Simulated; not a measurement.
# TbRh2Si2, PBE: a self-consistent calculation at fixed positions

Program: an electronic-structure code (development build), plane waves with its own PAW datasets. The cell matches entry 1538568 of the Crystallography Open Database, at 0.969 times its volume per atom.

## Input

Lengths are in Å, energies in eV and positions fractional. Keys for the starting density, mixing and convergence are left out.

```yaml
crystal:
  lattice:
    - [-1.99405878, 1.99405878, 4.92329648]
    - [1.99405878, -1.99405878, 4.92329648]
    - [1.99405878, 1.99405878, -4.92329648]
  atoms:
    - { symbol: Tb, position: [0.0, 0.0, 0.0] }
    - { symbol: Rh, position: [0.75, 0.25, 0.5] }
    - { symbol: Rh, position: [0.25, 0.75, 0.5] }
    - { symbol: Si, position: [0.38, 0.38, 0.0] }
    - { symbol: Si, position: [0.62, 0.62, 0.0] }
kpoints:
  mp_grid: { grid: [5, 5, 6], shift: [0.0, 0.0, 0.0] }
magnetization:
  spin_polarized: true
scf:
  occupations: { method: fermi_dirac, width: 0.0145 }
hamiltonian:
  pseudopotentials: { kind: paw }
  xc: pbe
basis:
  ecutwfc: 420
```

## Result

- Free energy: -24026.4897 eV per cell, -4805.2979 eV per atom (its zero depends on the PAW datasets)
- Energy extrapolated to zero smearing: -24026.4880 eV per cell
- Valence electrons: 61
- k-points at the start of the run: 76 (the crystal's symmetry wasn't imposed)
- Spin: collinear
- Total spin moment of the cell: about 6.0 μB

Electrons near each atom are the smooth valence density's integral over a sphere (radii in Å: Tb 1.40, Rh 1.40, Si 1.40). The spheres may overlap, only waves up to 11 Å⁻¹ are summed, and the values aren't ionic charges. The spin moments are the program's own, from other spheres that don't overlap.

| Atom | Electrons | Spin moment, μB |
|---|---|---|
| Tb 1 | 16.79 | 5.91 |
| Rh 2 | 16.67 | 0.03 |
| Rh 3 | 16.67 | 0.03 |
| Si 4 | 4.05 | 0.00 |
| Si 5 | 4.05 | 0.00 |

Long-wave Fourier components of the smooth valence density, as its integral over the cell times exp(-iG·r), in electrons:

| h k l | d, Å | Re | Im |
|---|---|---|---|
| 1 1 -1 | 4.923 | -12.7 | 0.00 |
| 0 1 0 | 3.696 | 10.7 | 0.00 |
| 0 1 -1 | 3.696 | 10.7 | 0.00 |
| 1 0 0 | 3.696 | 10.7 | 0.00 |
| 1 0 -1 | 3.696 | 10.7 | 0.00 |
| 0 0 1 | 2.820 | -7.59 | 0.00 |
| 1 -1 0 | 2.820 | -7.59 | 0.00 |
| 1 2 -2 | 2.534 | 10.7 | 0.00 |
| 1 2 -1 | 2.534 | 10.7 | 0.00 |
| 2 1 -2 | 2.534 | 10.7 | 0.00 |
| 2 1 -1 | 2.534 | 10.7 | 0.00 |
| 2 2 -2 | 2.462 | 26.1 | 0.00 |
| 0 2 -1 | 2.447 | 27.1 | 0.00 |
| 1 1 0 | 2.447 | 27.1 | 0.00 |

This state isn't known to be the ground state. An open f shell has many self-consistent states, and a run often ends in a higher one.
